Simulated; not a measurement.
# CrTe, PBE: a self-consistent calculation at fixed positions

Program: an electronic-structure code (development build), plane waves with its own PAW datasets. The cell is a known structure type with other elements put in, at an estimated volume. It was generated, and needn't be a real material.

## Input

Lengths are in Å, energies in eV and positions fractional. Keys for the starting density, mixing and convergence are left out.

```yaml
crystal:
  lattice:
    - [0.0, 2.911327, 2.911327]
    - [2.911327, 0.0, 2.911327]
    - [2.911327, 2.911327, 0.0]
  atoms:
    - { symbol: Cr, position: [0.0, 0.0, 0.0] }
    - { symbol: Te, position: [0.5, 0.5, 0.5] }
kpoints:
  mp_grid: { grid: [5, 5, 5], shift: [0.0, 0.0, 0.0] }
magnetization:
  spin_polarized: false
scf:
  occupations: { method: fermi_dirac }
  lower_state_search: "off"
hamiltonian:
  pseudopotentials: { kind: paw }
  xc: pbe
basis:
  ecutwfc: 420
```

## Result

- Free energy: -10355.7067 eV per cell, -5177.8534 eV per atom (its zero depends on the PAW datasets)
- Energy extrapolated to zero smearing: -10355.5625 eV per cell
- Valence electrons: 30
- k-points at the start of the run: 10
- Spin: not polarised

Electrons near each atom are the smooth valence density's integral over a sphere (radii in Å: Cr 1.40, Te 1.40). The spheres may overlap, only waves up to 11 Å⁻¹ are summed, and the values aren't ionic charges.

| Atom | Electrons |
|---|---|
| Cr 1 | 12.90 |
| Te 2 | 14.10 |

Long-wave Fourier components of the smooth valence density, as its integral over the cell times exp(-iG·r), in electrons:

| h k l | d, Å | Re | Im |
|---|---|---|---|
| 0 1 0 | 3.362 | -0.27 | 0.00 |
| 1 0 0 | 3.362 | -0.27 | 0.00 |
| 0 0 1 | 3.362 | -0.27 | 0.00 |
| 1 1 1 | 3.362 | -0.27 | 0.00 |
| 0 1 1 | 2.911 | 18.2 | 0.00 |
| 1 0 1 | 2.911 | 18.2 | 0.00 |
| 1 1 0 | 2.911 | 18.2 | 0.00 |
| 0 1 -1 | 2.059 | 13.1 | 0.00 |
| 1 0 -1 | 2.059 | 13.1 | 0.00 |
| 1 1 2 | 2.059 | 13.1 | 0.00 |
| 1 2 1 | 2.059 | 13.1 | 0.00 |
| 1 -1 0 | 2.059 | 13.1 | 0.00 |
| 2 1 1 | 2.059 | 13.1 | 0.00 |
| 0 2 1 | 1.756 | 0.78 | 0.00 |

This state isn't known to be the ground state.
